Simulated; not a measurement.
# Sc2Si4, PBE: a self-consistent calculation at fixed positions

Program: an electronic-structure code (development build), plane waves with its own PAW datasets. The cell is strained, with displaced atoms. It was generated, and needn't be a real material.

## Input

Lengths are in Å, energies in eV and positions fractional. Keys for the starting density, mixing and convergence are left out.

```yaml
crystal:
  lattice:
    - [1.766596, 3.235335, -4.093225]
    - [-1.904366, 3.243374, -0.058563]
    - [1.916903, 3.179109, 4.11825]
  atoms:
    - { symbol: Sc, position: [0.035134, 0.022607, 0.975173] }
    - { symbol: Sc, position: [0.446617, 0.052271, 0.4925] }
    - { symbol: Si, position: [0.390694, 0.322775, 0.923269] }
    - { symbol: Si, position: [0.888125, 0.297624, 0.413274] }
    - { symbol: Si, position: [0.079863, 0.584235, 0.63644] }
    - { symbol: Si, position: [0.583318, 0.68587, 0.075497] }
kpoints:
  mp_grid: { grid: [4, 6, 4], shift: [0.5, 0.5, 0.0] }
magnetization:
  spin_polarized: false
scf:
  occupations: { method: fermi_dirac, width: 0.0177 }
  lower_state_search: "off"
hamiltonian:
  pseudopotentials: { kind: paw }
  xc: pbe
basis:
  ecutwfc: 420
```

## Result

- Free energy: -6814.2180 eV per cell, -1135.7030 eV per atom (its zero depends on the PAW datasets)
- Energy extrapolated to zero smearing: -6814.2152 eV per cell
- Valence electrons: 38
- k-points at the start of the run: 48
- Spin: not polarised

Electrons near each atom are the smooth valence density's integral over a sphere (radii in Å: Sc 1.40, Si 1.40). The spheres may overlap, only waves up to 11 Å⁻¹ are summed, and the values aren't ionic charges.

| Atom | Electrons |
|---|---|
| Sc 1 | 9.76 |
| Sc 2 | 9.56 |
| Si 3 | 4.34 |
| Si 4 | 3.87 |
| Si 5 | 4.20 |
| Si 6 | 4.05 |

Long-wave Fourier components of the smooth valence density, as its integral over the cell times exp(-iG·r), in electrons:

| h k l | d, Å | Re | Im |
|---|---|---|---|
| 0 0 1 | 5.121 | 0.64 | 1.65 |
| 1 0 0 | 4.997 | 0.31 | -4.80 |
| 1 0 -1 | 4.103 | 6.80 | -2.08 |
| 1 1 0 | 3.458 | -1.26 | -2.73 |
| 0 1 1 | 3.379 | 0.41 | 2.01 |
| 0 1 0 | 3.265 | 10.3 | -3.85 |
| 1 1 1 | 3.225 | 10.0 | -1.68 |
| 1 0 1 | 3.211 | 11.0 | 2.00 |
| 1 1 -1 | 2.605 | 11.6 | -2.41 |
| 0 0 2 | 2.560 | 11.4 | 2.20 |
| 2 1 0 | 2.552 | 11.1 | -0.72 |
| 1 0 -2 | 2.540 | -1.05 | -3.88 |
| 0 1 2 | 2.519 | 11.9 | -0.28 |
| 1 -1 -1 | 2.507 | 10.8 | 1.80 |

This state isn't known to be the ground state.
